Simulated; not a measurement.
# LuRu, PBE: a self-consistent calculation at fixed positions

Program: an electronic-structure code (development build), plane waves with its own PAW datasets. The cell is a crystal's, with a point defect. It was generated, and needn't be a real material.

## Input

Lengths are in Å, energies in eV and positions fractional. Keys for the starting density, mixing and convergence are left out.

```yaml
crystal:
  lattice:
    - [3.4542, 0.058317, 0.031111]
    - [0.058317, 3.235033, -0.073512]
    - [0.031111, -0.073512, 3.355294]
  atoms:
    - { symbol: Lu, position: [0.490884, 0.485627, 0.493028] }
    - { symbol: Ru, position: [0.007595, 0.013867, 0.983206] }
kpoints:
  mp_grid: { grid: [5, 6, 5], shift: [0.5, 0.0, 0.5] }
magnetization:
  spin_polarized: false
scf:
  occupations: { method: methfessel_paxton, width: 0.2478 }
  lower_state_search: "off"
hamiltonian:
  pseudopotentials: { kind: paw }
  xc: pbe
basis:
  ecutwfc: 420
```

## Result

- Free energy: -20611.8626 eV per cell, -10305.9313 eV per atom (its zero depends on the PAW datasets)
- Energy extrapolated to zero smearing: -20611.8644 eV per cell
- Valence electrons: 41
- k-points at the start of the run: 76
- Spin: not polarised

Electrons near each atom are the smooth valence density's integral over a sphere (radii in Å: Lu 1.40, Ru 1.40). The spheres may overlap, only waves up to 11 Å⁻¹ are summed, and the values aren't ionic charges.

| Atom | Electrons |
|---|---|
| Lu 1 | 23.12 |
| Ru 2 | 15.14 |

Long-wave Fourier components of the smooth valence density, as the integral over the cell of the density times exp(-iG·r), in electrons:

| h k l | d, Å | Re | Im |
|---|---|---|---|
| 1 0 0 | 3.452 | -7.63 | -1.59 |
| 0 0 1 | 3.352 | -7.68 | 0.33 |
| 0 1 0 | 3.231 | -7.60 | -2.53 |
| 1 0 1 | 2.429 | 22.5 | 1.95 |
| 1 1 0 | 2.402 | 22.1 | 1.15 |
| 1 0 -1 | 2.382 | 22.1 | -0.95 |
| 0 1 -1 | 2.381 | 22.0 | -0.76 |
| 1 -1 0 | 2.318 | 21.6 | -0.19 |
| 0 1 1 | 2.276 | 21.0 | 2.02 |
| 1 1 -1 | 1.971 | -6.85 | -2.61 |
| 1 -1 1 | 1.949 | -6.78 | 0.66 |
| 1 1 1 | 1.934 | -6.48 | -2.46 |
| 1 -1 -1 | 1.867 | -6.55 | 0.56 |
| 2 0 0 | 1.726 | 14.8 | 0.79 |

This state isn't known to be the ground state.
